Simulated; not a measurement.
# ZnTl, PBE: a self-consistent calculation at fixed positions

Program: an electronic-structure code (development build), plane waves with its own PAW datasets. The cell is a known structure type with other elements put in, then strained and with its atoms displaced. It was generated, and needn't be a real material.

## Input

Lengths are in Å, energies in eV and positions fractional. Keys for the starting density, mixing and convergence are left out.

```yaml
crystal:
  lattice:
    - [3.400915, -0.02981, -0.017654]
    - [-0.02981, 3.408558, -0.00222]
    - [-0.017654, -0.00222, 3.393492]
  atoms:
    - { symbol: Zn, position: [0.996258, 0.980228, 0.962678] }
    - { symbol: Tl, position: [0.47397, 0.495584, 0.514781] }
kpoints:
  mp_grid: { grid: [5, 5, 5], shift: [0.0, 0.5, 0.0] }
magnetization:
  spin_polarized: false
scf:
  occupations: { method: fermi_dirac }
  lower_state_search: "off"
hamiltonian:
  pseudopotentials: { kind: paw }
  xc: pbe
basis:
  ecutwfc: 420
```

## Result

- Free energy: -14762.4893 eV per cell, -7381.2447 eV per atom (its zero depends on the PAW datasets)
- Energy extrapolated to zero smearing: -14762.4777 eV per cell
- Valence electrons: 25
- k-points at the start of the run: 63
- Spin: not polarised

Electrons near each atom are the smooth valence density's integral over a sphere (radii in Å: Zn 1.40, Tl 1.40). The spheres may overlap, only waves up to 11 Å⁻¹ are summed, and the values aren't ionic charges.

| Atom | Electrons |
|---|---|
| Zn 1 | 11.19 |
| Tl 2 | 11.38 |

Long-wave Fourier components of the smooth valence density, as its integral over the cell times exp(-iG·r), in electrons:

| h k l | d, Å | Re | Im |
|---|---|---|---|
| 0 1 0 | 3.408 | 1.12 | 0.90 |
| 1 0 0 | 3.400 | 1.26 | -1.06 |
| 0 0 1 | 3.393 | 0.95 | 2.81 |
| 1 -1 0 | 2.429 | 12.6 | -0.03 |
| 1 0 -1 | 2.414 | 12.2 | -0.22 |
| 0 1 -1 | 2.406 | 12.4 | -0.19 |
| 0 1 1 | 2.403 | 12.0 | 2.24 |
| 1 0 1 | 2.389 | 12.2 | 2.23 |
| 1 1 0 | 2.386 | 12.2 | 2.05 |
| 1 -1 -1 | 1.981 | 2.34 | -2.93 |
| 1 -1 1 | 1.969 | 2.56 | 0.68 |
| 1 1 -1 | 1.960 | 2.74 | -1.57 |
| 1 1 1 | 1.944 | 2.20 | 1.97 |
| 0 2 0 | 1.704 | 8.03 | 1.51 |

This state isn't known to be the ground state.
